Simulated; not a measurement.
# Cd2Sb2Ca, r2SCAN: a self-consistent calculation at fixed positions

Program: an electronic-structure code (development build), plane waves with its own PAW datasets. The cell is a slab in vacuum. It was generated, and needn't be a real material.

## Input

Lengths are in Å, energies in eV and positions fractional. Keys for the starting density, mixing and convergence are left out.

```yaml
crystal:
  lattice:
    - [4.656777, 0.0, 0.0]
    - [-2.346643, -4.064427, 0.0]
    - [0.0, 0.0, 17.541078]
  atoms:
    - { symbol: Cd, position: [0.697354, 0.341818, 0.22596] }
    - { symbol: Cd, position: [0.327837, 0.662889, 0.109181] }
    - { symbol: Sb, position: [0.648936, 0.309528, 0.053041] }
    - { symbol: Sb, position: [0.292423, 0.637288, 0.28337] }
    - { symbol: Ca, position: [0.005818, 0.976405, 0.383048] }
kpoints:
  mp_grid: { grid: [5, 5, 1], shift: [0.5, 0.5, 0.0] }
magnetization:
  spin_polarized: false
scf:
  occupations: { method: gaussian, width: 0.1153 }
  lower_state_search: "off"
hamiltonian:
  pseudopotentials: { kind: paw }
  xc: r2scan
basis:
  ecutwfc: 500
```

## Result

- Free energy: -31356.6436 eV per cell, -6271.3287 eV per atom (its zero depends on the PAW datasets)
- Energy extrapolated to zero smearing: -31356.6319 eV per cell
- Valence electrons: 80
- k-points at the start of the run: 13
- Spin: not polarised

Electrons near each atom are the smooth valence density's integral over a sphere (radii in Å: Cd 1.40, Sb 1.40, Ca 1.40). The spheres may overlap, only waves up to 11 Å⁻¹ are summed, and the values aren't ionic charges.

| Atom | Electrons |
|---|---|
| Cd 1 | 18.74 |
| Cd 2 | 18.71 |
| Sb 3 | 13.04 |
| Sb 4 | 13.26 |
| Ca 5 | 8.31 |

Long-wave Fourier components of the smooth valence density, as its integral over the cell times exp(-iG·r), in electrons:

| h k l | d, Å | Re | Im |
|---|---|---|---|
| 0 0 1 | 17.541 | 22.0 | -57.7 |
| 0 0 2 | 8.771 | -15.3 | -18.1 |
| 0 0 3 | 5.847 | 3.36 | -6.62 |
| 0 0 4 | 4.385 | 1.49 | -15.5 |
| 0 1 0 | 4.064 | -21.4 | -0.53 |
| 1 -1 0 | 4.048 | -23.1 | -0.20 |
| 1 0 0 | 4.033 | -15.1 | -1.14 |
| 0 1 1 | 3.959 | -13.7 | 13.7 |
| 0 1 -1 | 3.959 | -15.6 | -21.0 |
| 1 -1 1 | 3.945 | -15.2 | 16.9 |
| 1 -1 -1 | 3.945 | -17.8 | -19.1 |
| 1 0 1 | 3.930 | -18.4 | 12.2 |
| 1 0 -1 | 3.930 | -15.0 | -7.86 |
| 0 1 2 | 3.688 | 8.82 | 16.1 |

This state isn't known to be the ground state.
